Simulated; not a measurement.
# LaBiGaNi2Hf, a composed functional +U: a self-consistent calculation at fixed positions

Program: an electronic-structure code (development build), plane waves with its own PAW datasets. The cell is a stack of two films. It was generated, and needn't be a real material.

## Input

Lengths are in Å, energies in eV and positions fractional. Keys for the starting density, mixing and convergence are left out.

```yaml
crystal:
  lattice:
    - [4.476594, -0.002292, -0.000557]
    - [-0.003241, 6.319333, 0.003158]
    - [-0.000569, 0.00228, 4.563296]
  atoms:
    - { symbol: La, position: [0.77621, 0.050771, 0.276211] }
    - { symbol: Bi, position: [0.757349, 0.527593, 0.247223] }
    - { symbol: Ga, position: [0.441772, 0.020748, 0.760061] }
    - { symbol: Ni, position: [0.945651, 0.267028, 0.807936] }
    - { symbol: Ni, position: [0.95536, 0.772798, 0.759727] }
    - { symbol: Hf, position: [0.458328, 0.513891, 0.779122] }
kpoints:
  mp_grid: { grid: [4, 3, 4], shift: [0.0, 0.5, 0.5] }
magnetization:
  spin_polarized: false
scf:
  occupations: { method: fermi_dirac }
  lower_state_search: "off"
hamiltonian:
  pseudopotentials: { kind: paw }
  xc: { exchange: r2scan, correlation: pbesol }
  hubbard: { projectors: atomic, sites: [{ species: Ni, l: d, u_eff: 3.13 }] }
basis:
  ecutwfc: 500
```

## Result

- Free energy: -49937.2071 eV per cell, -8322.8679 eV per atom (its zero depends on the PAW datasets)
- Energy extrapolated to zero smearing: -49937.1461 eV per cell
- Valence electrons: 101
- k-points at the start of the run: 24
- Spin: not polarised

Electrons near each atom are the smooth valence density's integral over a sphere (radii in Å: La 1.40, Bi 1.40, Ga 1.40, Ni 1.38, Hf 1.40). The spheres may overlap, only waves up to 11 Å⁻¹ are summed, and the values aren't ionic charges.

| Atom | Electrons |
|---|---|
| La 1 | 8.41 |
| Bi 2 | 13.24 |
| Ga 3 | 12.14 |
| Ni 4 | 17.76 |
| Ni 5 | 17.61 |
| Hf 6 | 24.04 |

Eigenvalues of the Hubbard occupation matrices (for one spin):

- Ni 4 3d: 0.91 0.91 0.93 0.93 0.95
- Ni 5 3d: 0.90 0.91 0.93 0.94 0.95

Long-wave Fourier components of the smooth valence density, as its integral over the cell times exp(-iG·r), in electrons:

| h k l | d, Å | Re | Im |
|---|---|---|---|
| 0 1 0 | 6.319 | -15.4 | -0.04 |
| 0 0 1 | 4.563 | 10.3 | 44.9 |
| 1 0 0 | 4.477 | 1.09 | 17.9 |
| 0 1 1 | 3.701 | -5.62 | -7.91 |
| 0 1 -1 | 3.698 | -3.13 | 0.15 |
| 1 -1 0 | 3.655 | 9.48 | -2.49 |
| 1 1 0 | 3.651 | 11.3 | -3.31 |
| 1 0 -1 | 3.196 | -10.6 | 1.40 |
| 1 0 1 | 3.195 | 14.0 | -0.78 |
| 0 2 0 | 3.160 | 10.6 | -3.96 |
| 1 -1 -1 | 2.854 | 5.17 | -3.73 |
| 1 -1 1 | 2.852 | -3.55 | 11.0 |
| 1 1 1 | 2.851 | -2.82 | 4.54 |
| 1 1 -1 | 2.850 | 9.21 | -12.7 |

This state isn't known to be the ground state.
